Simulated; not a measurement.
# DyIn5Co, r2SCAN: a self-consistent calculation at fixed positions

Program: an electronic-structure code (development build), plane waves with its own PAW datasets. The cell is a known structure type with other elements put in, then strained and with its atoms displaced. It was generated, and needn't be a real material.

## Input

Lengths are in Å, energies in eV and positions fractional. Keys for the starting density, mixing and convergence are left out.

```yaml
crystal:
  lattice:
    - [4.720814, -0.083493, -0.011171]
    - [-0.083493, 4.726826, -0.069205]
    - [-0.018213, -0.112831, 7.716265]
  atoms:
    - { symbol: Dy, position: [0.01163, 0.009532, 0.000138] }
    - { symbol: In, position: [0.500505, 0.492825, 0.006532] }
    - { symbol: In, position: [0.48825, 0.9953, 0.303603] }
    - { symbol: In, position: [0.003561, 0.494257, 0.300452] }
    - { symbol: In, position: [0.524152, 0.010648, 0.691212] }
    - { symbol: In, position: [0.010836, 0.508213, 0.67476] }
    - { symbol: Co, position: [0.984031, 0.998806, 0.517514] }
kpoints:
  mp_grid: { grid: [4, 4, 3], shift: [0.5, 0.5, 0.5] }
magnetization:
  spin_polarized: false
scf:
  occupations: { method: fermi_dirac, width: 0.0531 }
  lower_state_search: standard
hamiltonian:
  pseudopotentials: { kind: paw }
  xc: r2scan
basis:
  ecutwfc: 500
```

## Result

- Free energy: -43805.7026 eV per cell, -6257.9575 eV per atom (its zero depends on the PAW datasets)
- Energy extrapolated to zero smearing: -43805.6251 eV per cell
- Valence electrons: 102
- k-points at the start of the run: 24
- Spin: not polarised

Electrons near each atom are the smooth valence density's integral over a sphere (radii in Å: Dy 1.40, In 1.40, Co 1.39). The spheres may overlap, only waves up to 11 Å⁻¹ are summed, and the values aren't ionic charges.

| Atom | Electrons |
|---|---|
| Dy 1 | 17.80 |
| In 2 | 11.42 |
| In 3 | 11.42 |
| In 4 | 11.43 |
| In 5 | 11.47 |
| In 6 | 11.48 |
| Co 7 | 16.52 |

Long-wave Fourier components of the smooth valence density, as its integral over the cell times exp(-iG·r), in electrons:

| h k l | d, Å | Re | Im |
|---|---|---|---|
| 0 0 1 | 7.714 | -3.20 | 0.45 |
| 0 1 0 | 4.723 | 20.9 | -1.54 |
| 1 0 0 | 4.719 | 20.9 | 0.23 |
| 0 1 -1 | 4.082 | -8.06 | -3.85 |
| 1 0 -1 | 4.035 | -7.62 | -4.00 |
| 1 0 1 | 4.015 | -11.1 | -0.90 |
| 0 1 1 | 3.976 | -7.89 | 0.98 |
| 0 0 2 | 3.857 | 11.0 | -6.32 |
| 1 -1 0 | 3.399 | 1.91 | 1.64 |
| 1 1 0 | 3.280 | 2.13 | 1.78 |
| 1 -1 1 | 3.130 | 18.6 | -0.42 |
| 1 -1 -1 | 3.091 | 19.9 | -3.70 |
| 1 1 -1 | 3.046 | 22.0 | -5.27 |
| 0 1 -2 | 3.031 | 16.4 | 0.09 |

This state isn't known to be the ground state.
